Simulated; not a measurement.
# Au3Nb3Na4H4, r2SCAN: a self-consistent calculation at fixed positions

Program: an electronic-structure code (development build), plane waves with its own PAW datasets. The cell is a stack of two films. It was generated, and needn't be a real material.

## Input

Lengths are in Å, energies in eV and positions fractional. Keys for the starting density, mixing and convergence are left out.

```yaml
crystal:
  lattice:
    - [3.491878, -0.002822, -0.052316]
    - [0.904269, 3.795993, -0.009531]
    - [-0.278972, 0.019195, 17.43587]
  atoms:
    - { symbol: Au, position: [0.731431, 0.124919, 0.07583] }
    - { symbol: Au, position: [0.737612, 0.626136, 0.223355] }
    - { symbol: Au, position: [0.703233, 0.133175, 0.372031] }
    - { symbol: Nb, position: [0.225209, 0.6303, 0.072558] }
    - { symbol: Nb, position: [0.233321, 0.105696, 0.221587] }
    - { symbol: Nb, position: [0.208755, 0.644013, 0.363581] }
    - { symbol: Na, position: [0.947018, 0.431085, 0.486186] }
    - { symbol: Na, position: [0.283824, 0.774524, 0.611048] }
    - { symbol: Na, position: [0.615856, 0.126256, 0.747163] }
    - { symbol: Na, position: [0.952385, 0.447604, 0.876912] }
    - { symbol: H, position: [0.635987, 0.103603, 0.553249] }
    - { symbol: H, position: [0.939388, 0.438527, 0.682084] }
    - { symbol: H, position: [0.268338, 0.775617, 0.80622] }
    - { symbol: H, position: [0.598524, 0.137487, 0.94997] }
kpoints:
  mp_grid: { grid: [5, 5, 1], shift: [0.0, 0.5, 0.5] }
magnetization:
  spin_polarized: false
scf:
  occupations: { method: fermi_dirac, width: 0.052 }
  lower_state_search: "off"
hamiltonian:
  pseudopotentials: { kind: paw }
  xc: r2scan
basis:
  ecutwfc: 500
```

## Result

- Free energy: -59190.2132 eV per cell, -4227.8724 eV per atom (its zero depends on the PAW datasets)
- Energy extrapolated to zero smearing: -59190.1814 eV per cell
- Valence electrons: 136
- k-points at the start of the run: 13
- Spin: not polarised

Electrons near each atom are the smooth valence density's integral over a sphere (radii in Å: Au 1.40, Nb 1.40, Na 1.40, H 0.66). The spheres may overlap, only waves up to 11 Å⁻¹ are summed, and the values aren't ionic charges.

| Atom | Electrons |
|---|---|
| Au 1 | 18.42 |
| Au 2 | 18.48 |
| Au 3 | 18.46 |
| Nb 4 | 11.65 |
| Nb 5 | 11.72 |
| Nb 6 | 11.78 |
| Na 7 | 8.54 |
| Na 8 | 8.24 |
| Na 9 | 8.24 |
| Na 10 | 8.22 |
| H 11 | 0.62 |
| H 12 | 0.62 |
| H 13 | 0.61 |
| H 14 | 0.55 |

Long-wave Fourier components of the smooth valence density, as its integral over the cell times exp(-iG·r), in electrons:

| h k l | d, Å | Re | Im |
|---|---|---|---|
| 0 0 1 | 17.430 | 2.58 | -45.7 |
| 0 0 2 | 8.715 | -11.1 | -3.20 |
| 0 0 3 | 5.810 | 3.71 | -16.4 |
| 0 0 4 | 4.357 | -12.0 | -10.6 |
| 0 1 0 | 3.797 | -1.48 | -6.78 |
| 0 1 1 | 3.711 | 3.18 | -3.53 |
| 0 1 -1 | 3.708 | -1.22 | -2.89 |
| 0 0 5 | 3.486 | 7.32 | -13.4 |
| 0 1 2 | 3.483 | 6.44 | -11.9 |
| 0 1 -2 | 3.478 | -14.8 | 1.73 |
| 1 0 0 | 3.396 | 3.77 | 18.2 |
| 1 0 -1 | 3.353 | -9.60 | 5.48 |
| 1 0 1 | 3.315 | 9.54 | 4.97 |
| 1 0 -2 | 3.198 | 16.7 | -10.6 |

This state isn't known to be the ground state.
